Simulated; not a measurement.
# Sc4Si8Rh4, PBE: a self-consistent calculation at fixed positions

Program: an electronic-structure code (development build), plane waves with its own PAW datasets. The cell is strained, with displaced atoms. It was generated, and needn't be a real material.

## Input

Lengths are in Å, energies in eV and positions fractional. Keys for the starting density, mixing and convergence are left out.

```yaml
crystal:
  lattice:
    - [6.179311, -0.121849, -0.007497]
    - [-0.077947, 4.114377, -0.006917]
    - [-0.01134, -0.016356, 9.526231]
  atoms:
    - { symbol: Sc, position: [0.241111, 0.25073, 0.311352] }
    - { symbol: Sc, position: [0.28258, 0.786668, 0.810995] }
    - { symbol: Sc, position: [0.728411, 0.252667, 0.165015] }
    - { symbol: Sc, position: [0.738845, 0.789773, 0.696206] }
    - { symbol: Si, position: [0.24621, 0.306922, 0.024153] }
    - { symbol: Si, position: [0.251878, 0.783832, 0.511611] }
    - { symbol: Si, position: [0.702356, 0.250681, 0.46175] }
    - { symbol: Si, position: [0.761153, 0.766328, 0.976384] }
    - { symbol: Rh, position: [0.586607, 0.257084, 0.903032] }
    - { symbol: Rh, position: [0.91144, 0.750095, 0.399179] }
    - { symbol: Rh, position: [0.104526, 0.263793, 0.57854] }
    - { symbol: Rh, position: [0.413912, 0.801812, 0.093072] }
    - { symbol: Si, position: [0.925919, 0.242505, 0.843622] }
    - { symbol: Si, position: [0.549548, 0.745915, 0.338983] }
    - { symbol: Si, position: [0.434244, 0.269765, 0.680431] }
    - { symbol: Si, position: [0.033035, 0.78572, 0.174034] }
kpoints:
  mp_grid: { grid: [3, 5, 2], shift: [0.5, 0.5, 0.0] }
magnetization:
  spin_polarized: false
scf:
  occupations: { method: fermi_dirac }
  lower_state_search: "off"
hamiltonian:
  pseudopotentials: { kind: paw }
  xc: pbe
basis:
  ecutwfc: 420
```

## Result

- Free energy: -39253.1129 eV per cell, -2453.3196 eV per atom (its zero depends on the PAW datasets)
- Energy extrapolated to zero smearing: -39253.0439 eV per cell
- Valence electrons: 144
- k-points at the start of the run: 16
- Spin: not polarised

Electrons near each atom are the smooth valence density's integral over a sphere (radii in Å: Sc 1.40, Si 1.40, Rh 1.40). The spheres may overlap, only waves up to 11 Å⁻¹ are summed, and the values aren't ionic charges.

| Atom | Electrons |
|---|---|
| Sc 1 | 9.80 |
| Sc 2 | 9.78 |
| Sc 3 | 9.80 |
| Sc 4 | 9.72 |
| Si 5 | 3.69 |
| Si 6 | 3.87 |
| Si 7 | 3.50 |
| Si 8 | 3.84 |
| Rh 9 | 16.98 |
| Rh 10 | 16.75 |
| Rh 11 | 16.65 |
| Rh 12 | 16.71 |
| Si 13 | 3.77 |
| Si 14 | 3.78 |
| Si 15 | 3.92 |
| Si 16 | 3.73 |

Long-wave Fourier components of the smooth valence density, as its integral over the cell times exp(-iG·r), in electrons:

| h k l | d, Å | Re | Im |
|---|---|---|---|
| 0 0 1 | 9.526 | 1.50 | -1.31 |
| 1 0 0 | 6.176 | -5.02 | -0.85 |
| 1 0 -1 | 5.188 | -35.3 | 7.81 |
| 1 0 1 | 5.176 | -36.2 | -0.17 |
| 0 0 2 | 4.763 | 3.28 | 2.31 |
| 0 1 0 | 4.112 | 6.36 | -1.06 |
| 0 1 -1 | 3.780 | -1.79 | -0.56 |
| 1 0 -2 | 3.776 | 9.80 | -3.22 |
| 0 1 1 | 3.771 | 8.58 | -0.25 |
| 1 0 2 | 3.767 | -5.10 | 0.32 |
| 1 -1 0 | 3.486 | -1.62 | -1.57 |
| 1 1 0 | 3.363 | -5.23 | -0.72 |
| 1 -1 1 | 3.275 | -31.5 | -2.79 |
| 1 -1 -1 | 3.272 | -25.6 | -3.35 |

This state isn't known to be the ground state.
